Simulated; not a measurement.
# CH4, a composed functional: a self-consistent calculation at fixed positions

Program: an electronic-structure code (development build), plane waves with its own PAW datasets. The system is an isolated atom, molecule or cluster in a periodic box.

## Input

Lengths are in Å, energies in eV and positions fractional. Keys for the starting density, mixing and convergence are left out.

```yaml
crystal:
  lattice:
    - [9.13283, 0.0, 0.0]
    - [0.0, 8.956101, 0.0]
    - [0.0, 0.0, 9.124706]
  atoms:
    - { symbol: C, position: [0.52159669, 0.493325005, 0.494277046] }
    - { symbol: H, position: [0.466867444, 0.4249314, 0.582920405] }
    - { symbol: H, position: [0.583291417, 0.5750686, 0.539178923] }
    - { symbol: H, position: [0.563742568, 0.425354445, 0.417079595] }
    - { symbol: H, position: [0.416708583, 0.555970899, 0.445825993] }
kpoints:
  mp_grid: { grid: [1, 1, 1], shift: [0.0, 0.0, 0.0] }
magnetization:
  spin_polarized: false
scf:
  occupations: { method: fermi_dirac }
  lower_state_search: "off"
hamiltonian:
  pseudopotentials: { kind: paw }
  xc: { exchange: slater, correlation: lda }
basis:
  ecutwfc: 420
```

## Result

- Free energy: -305.6892 eV per cell, -61.1378 eV per atom (its zero depends on the PAW datasets)
- Energy extrapolated to zero smearing: -305.6892 eV per cell
- Valence electrons: 8
- k-points at the start of the run: 1
- Spin: not polarised

Electrons near each atom are the smooth valence density's integral over a sphere (radii in Å: C 1.06, H 0.66). The spheres may overlap, only waves up to 11 Å⁻¹ are summed, and the values aren't ionic charges.

| Atom | Electrons |
|---|---|
| C 1 | 4.63 |
| H 2 | 0.81 |
| H 3 | 0.96 |
| H 4 | 0.96 |
| H 5 | 0.74 |

Long-wave Fourier components of the smooth valence density, as its integral over the cell times exp(-iG·r), in electrons:

| h k l | d, Å | Re | Im |
|---|---|---|---|
| 1 0 0 | 9.133 | -7.21 | 0.69 |
| 0 0 1 | 9.125 | -7.26 | -0.23 |
| 0 1 0 | 8.956 | -7.22 | -0.26 |
| 1 0 1 | 6.455 | 6.57 | -0.47 |
| 1 0 -1 | 6.455 | 6.53 | -0.83 |
| 1 1 0 | 6.394 | 6.56 | -0.33 |
| 1 -1 0 | 6.394 | 6.47 | -0.91 |
| 0 1 1 | 6.392 | 6.58 | 0.40 |
| 0 1 -1 | 6.392 | 6.55 | -0.04 |
| 1 1 1 | 5.237 | -6.00 | 0.01 |
| 1 1 -1 | 5.237 | -5.93 | 0.72 |
| 1 -1 1 | 5.237 | -5.89 | 0.80 |
| 1 -1 -1 | 5.237 | -5.91 | 0.79 |
| 2 0 0 | 4.566 | 5.28 | -1.13 |

This state isn't known to be the ground state.
